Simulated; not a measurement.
# Ni2S4, PBE0: a self-consistent calculation at fixed positions

Program: an electronic-structure code (development build), plane waves with its own PAW datasets. The cell is a known structure type with other elements put in, at an estimated volume. It was generated, and needn't be a real material.

## Input

Lengths are in Å, energies in eV and positions fractional. Keys for the starting density, mixing and convergence are left out.

```yaml
crystal:
  lattice:
    - [3.269063, 0.0, 0.0]
    - [-1.634531, 2.831096, 0.0]
    - [0.0, 0.0, 17.506563]
  atoms:
    - { symbol: Ni, position: [0.6667, 0.3333, 0.25], spin: 2.0 }
    - { symbol: Ni, position: [0.3333, 0.6667, 0.75], spin: -2.0 }
    - { symbol: S, position: [0.0, 0.0, 0.1635], spin: 0.0 }
    - { symbol: S, position: [0.0, 0.0, 0.3365], spin: 0.0 }
    - { symbol: S, position: [0.0, 0.0, 0.6635], spin: 0.0 }
    - { symbol: S, position: [0.0, 0.0, 0.8365], spin: 0.0 }
kpoints:
  mp_grid: { grid: [6, 6, 1], shift: [0, 0, 0] }
magnetization:
  spin_polarized: true
scf:
  occupations: { method: fermi_dirac, width: 0.0157 }
hamiltonian:
  pseudopotentials: { kind: paw }
  xc: pbe0
basis:
  ecutwfc: 420
```

## Result

- Free energy: -15285.0559 eV per cell, -2547.5093 eV per atom (its zero depends on the PAW datasets)
- Energy extrapolated to zero smearing: -15285.0559 eV per cell
- Valence electrons: 60
- k-points at the start of the run: 13
- Spin: collinear
- Total spin moment of the cell: about 0.0 μB

Electrons near each atom are the smooth valence density's integral over a sphere (radii in Å: Ni 1.38, S 1.32). The spheres may overlap, only waves up to 11 Å⁻¹ are summed, and the values aren't ionic charges. The spin moments are the program's own, from other spheres that don't overlap.

| Atom | Electrons | Spin moment, μB |
|---|---|---|
| Ni 1 | 17.54 | 1.18 |
| Ni 2 | 17.54 | -1.18 |
| S 3 | 5.10 | -0.26 |
| S 4 | 5.10 | -0.26 |
| S 5 | 5.10 | 0.26 |
| S 6 | 5.10 | 0.26 |

Long-wave Fourier components of the smooth valence density, as its integral over the cell times exp(-iG·r), in electrons:

| h k l | d, Å | Re | Im |
|---|---|---|---|
| 0 0 2 | 8.753 | -44.6 | 0.00 |
| 0 0 4 | 4.377 | 21.9 | 0.00 |
| 0 0 6 | 2.918 | -17.0 | 0.00 |
| 1 0 0 | 2.831 | -4.04 | 0.00 |
| 0 1 0 | 2.831 | -4.04 | 0.00 |
| 1 -1 0 | 2.831 | -4.06 | 0.00 |
| 1 0 1 | 2.795 | 22.6 | 0.00 |
| 1 0 -1 | 2.795 | -22.6 | 0.00 |
| 0 1 1 | 2.795 | -22.6 | 0.00 |
| 0 1 -1 | 2.795 | 22.6 | 0.00 |
| 1 -1 1 | 2.795 | -22.6 | 0.00 |
| 1 -1 -1 | 2.795 | 22.6 | 0.00 |
| 1 0 2 | 2.694 | 8.94 | 0.00 |
| 1 0 -2 | 2.694 | 8.94 | 0.00 |

This state isn't known to be the ground state.
